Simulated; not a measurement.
# Ag2C, r2SCAN: a self-consistent calculation at fixed positions

Program: an electronic-structure code (development build), plane waves with its own PAW datasets. The cell is a known structure type with other elements put in, at an estimated volume. It was generated, and needn't be a real material.

## Input

Lengths are in Å, energies in eV and positions fractional. Keys for the starting density, mixing and convergence are left out.

```yaml
crystal:
  lattice:
    - [0.0, 2.733161, 2.733161]
    - [2.733161, 0.0, 2.733161]
    - [2.733161, 2.733161, 0.0]
  atoms:
    - { symbol: Ag, position: [0.25, 0.25, 0.25] }
    - { symbol: Ag, position: [0.75, 0.75, 0.75] }
    - { symbol: C, position: [0.0, 0.0, 0.0] }
kpoints:
  mp_grid: { grid: [6, 6, 6], shift: [0.0, 0.0, 0.0] }
magnetization:
  spin_polarized: false
scf:
  occupations: { method: fermi_dirac }
  lower_state_search: "off"
hamiltonian:
  pseudopotentials: { kind: paw }
  xc: r2scan
basis:
  ecutwfc: 500
```

## Result

- Free energy: -15454.9043 eV per cell, -5151.6348 eV per atom (its zero depends on the PAW datasets)
- Energy extrapolated to zero smearing: -15454.8732 eV per cell
- Valence electrons: 42
- k-points at the start of the run: 16
- Spin: not polarised

Electrons near each atom are the smooth valence density's integral over a sphere (radii in Å: Ag 1.40, C 1.06). The spheres may overlap, only waves up to 11 Å⁻¹ are summed, and the values aren't ionic charges.

| Atom | Electrons |
|---|---|
| Ag 1 | 18.30 |
| Ag 2 | 18.30 |
| C 3 | 3.48 |

Long-wave Fourier components of the smooth valence density, as its integral over the cell times exp(-iG·r), in electrons:

| h k l | d, Å | Re | Im |
|---|---|---|---|
| 0 0 1 | 3.156 | 2.42 | 0.00 |
| 0 1 0 | 3.156 | 2.42 | 0.00 |
| 1 0 0 | 3.156 | 2.42 | 0.00 |
| 1 1 1 | 3.156 | 2.42 | 0.00 |
| 0 1 1 | 2.733 | -21.4 | 0.00 |
| 1 0 1 | 2.733 | -21.4 | 0.00 |
| 1 1 0 | 2.733 | -21.4 | 0.00 |
| 1 2 1 | 1.933 | 16.9 | 0.00 |
| 2 1 1 | 1.933 | 16.9 | 0.00 |
| 0 1 -1 | 1.933 | 16.9 | 0.00 |
| 1 0 -1 | 1.933 | 16.9 | 0.00 |
| 1 1 2 | 1.933 | 16.9 | 0.00 |
| 1 -1 0 | 1.933 | 16.9 | 0.00 |
| 1 2 2 | 1.648 | 0.56 | 0.00 |

This state isn't known to be the ground state.
